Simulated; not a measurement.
# Ru2Pr2Si2, PBE +U: a self-consistent calculation at fixed positions

Program: an electronic-structure code (development build), plane waves with its own PAW datasets. The cell is disordered. It was generated, and needn't be a real material.

## Input

Lengths are in Å, energies in eV and positions fractional. Keys for the starting density, mixing and convergence are left out.

```yaml
crystal:
  lattice:
    - [4.952717, -0.517601, -0.047218]
    - [-0.779014, 5.048015, 0.375985]
    - [-0.930249, -0.766223, 5.056622]
  atoms:
    - { symbol: Ru, position: [0.325355, 0.859928, 0.107744], spin: 2.0 }
    - { symbol: Ru, position: [0.290789, 0.358359, 0.354851], spin: 2.0 }
    - { symbol: Pr, position: [0.588386, 0.419963, 0.909561], spin: 2.0 }
    - { symbol: Pr, position: [0.021246, 0.75768, 0.552128], spin: 2.0 }
    - { symbol: Si, position: [0.83442, 0.050257, 0.159315], spin: 0.0 }
    - { symbol: Si, position: [0.595466, 0.914131, 0.730161], spin: 0.0 }
kpoints:
  mp_grid: { grid: [4, 4, 4], shift: [0.0, 0.5, 0.5] }
magnetization:
  spin_polarized: true
  magnetic_field: -7.45
scf:
  occupations: { method: fermi_dirac, width: 0.0116 }
hamiltonian:
  pseudopotentials: { kind: paw }
  xc: pbe
  hubbard:
    projectors: all-electron-ortho-atomic
    sites: [{ species: Pr, l: f, u_eff: 2.72 }]
basis:
  ecutwfc: 420
```

## Result

- Free energy: -26895.9535 eV per cell, -4482.6589 eV per atom (its zero depends on the PAW datasets)
- Energy extrapolated to zero smearing: -26895.9520 eV per cell
- Valence electrons: 66
- k-points at the start of the run: 32
- Spin: collinear
- Total spin moment of the cell: about -4.2 μB

Electrons near each atom are the smooth valence density's integral over a sphere (radii in Å: Ru 1.40, Pr 1.40, Si 1.40). The spheres may overlap, only waves up to 11 Å⁻¹ are summed, and the values aren't ionic charges. The spin moments are the program's own, from other spheres that don't overlap.

| Atom | Electrons | Spin moment, μB |
|---|---|---|
| Ru 1 | 15.11 | 0.06 |
| Ru 2 | 15.04 | 0.09 |
| Pr 3 | 10.65 | -1.95 |
| Pr 4 | 10.64 | -1.96 |
| Si 5 | 3.63 | -0.01 |
| Si 6 | 3.66 | -0.01 |

Long-wave Fourier components of the smooth valence density, as its integral over the cell times exp(-iG·r), in electrons:

| h k l | d, Å | Re | Im |
|---|---|---|---|
| 0 0 1 | 5.098 | 2.36 | -10.4 |
| 0 1 0 | 4.931 | -2.89 | 5.21 |
| 1 0 0 | 4.728 | -8.74 | -17.1 |
| 1 -1 0 | 3.985 | 1.99 | -8.40 |
| 1 0 -1 | 3.851 | 2.79 | 1.63 |
| 0 1 -1 | 3.725 | 8.44 | 4.08 |
| 0 1 1 | 3.387 | 1.82 | 0.55 |
| 1 -1 -1 | 3.275 | -17.3 | -2.05 |
| 1 0 1 | 3.178 | -26.4 | 5.38 |
| 1 1 0 | 3.033 | 4.45 | 5.04 |
| 1 -1 1 | 3.019 | -3.68 | -2.81 |
| 1 1 -1 | 2.841 | 10.6 | -19.5 |
| 0 0 2 | 2.549 | 4.06 | 0.58 |
| 1 -2 0 | 2.473 | -17.4 | 13.3 |

This state isn't known to be the ground state. An open f shell has many self-consistent states, and a run often ends in a higher one.
